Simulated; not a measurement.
# Ge2Ru2Pr, a composed functional: a self-consistent calculation at fixed positions

Program: an electronic-structure code (development build), plane waves with its own PAW datasets. The cell is a crystal's, with a point defect. It was generated, and needn't be a real material.

## Input

Lengths are in Å, energies in eV and positions fractional. Keys for the starting density, mixing and convergence are left out.

```yaml
crystal:
  lattice:
    - [-0.031036, 4.15497, 0.037907]
    - [4.277547, -0.031036, 0.007624]
    - [2.114294, 2.017409, -4.815876]
  atoms:
    - { symbol: Ge, position: [0.7596, 0.21946, 0.51956] }
    - { symbol: Ru, position: [0.268336, 0.737402, 0.492401] }
    - { symbol: Pr, position: [0.998104, 0.021842, 0.001532] }
    - { symbol: Ru, position: [0.376754, 0.357973, 0.27004] }
    - { symbol: Ge, position: [0.679406, 0.663623, 0.696588] }
kpoints:
  mp_grid: { grid: [5, 5, 4], shift: [0.0, 0.0, 0.5] }
magnetization:
  spin_polarized: false
scf:
  occupations: { method: fermi_dirac }
  lower_state_search: standard
hamiltonian:
  pseudopotentials: { kind: paw }
  xc: { exchange: r2scan, correlation: pbe }
basis:
  ecutwfc: 500
```

## Result

- Free energy: -27331.2075 eV per cell, -5466.2415 eV per atom (its zero depends on the PAW datasets)
- Energy extrapolated to zero smearing: -27331.0468 eV per cell
- Valence electrons: 73
- k-points at the start of the run: 50
- Spin: not polarised

Electrons near each atom are the smooth valence density's integral over a sphere (radii in Å: Ge 1.40, Ru 1.40, Pr 1.40). The spheres may overlap, only waves up to 11 Å⁻¹ are summed, and the values aren't ionic charges.

| Atom | Electrons |
|---|---|
| Ge 1 | 13.65 |
| Ru 2 | 15.69 |
| Pr 3 | 10.43 |
| Ru 4 | 15.56 |
| Ge 5 | 13.81 |

Long-wave Fourier components of the smooth valence density, as its integral over the cell times exp(-iG·r), in electrons:

| h k l | d, Å | Re | Im |
|---|---|---|---|
| 0 0 1 | 4.838 | -21.3 | -0.98 |
| 0 1 0 | 3.918 | -4.43 | 0.12 |
| 0 1 1 | 3.906 | -7.03 | -1.81 |
| 1 0 0 | 3.843 | -6.25 | 1.19 |
| 1 0 1 | 3.792 | -8.59 | 2.45 |
| 1 -1 0 | 3.002 | 5.83 | 3.06 |
| 1 1 1 | 2.958 | 5.03 | -3.60 |
| 0 1 -1 | 2.580 | 17.5 | -2.99 |
| 1 0 -1 | 2.571 | 21.4 | -4.69 |
| 0 1 2 | 2.571 | 17.2 | 0.52 |
| 1 -1 -1 | 2.563 | 17.2 | -2.19 |
| 1 1 0 | 2.542 | 15.3 | 1.15 |
| 1 -1 1 | 2.539 | 16.3 | -3.19 |
| 1 0 2 | 2.525 | 21.4 | 0.34 |

This state isn't known to be the ground state.
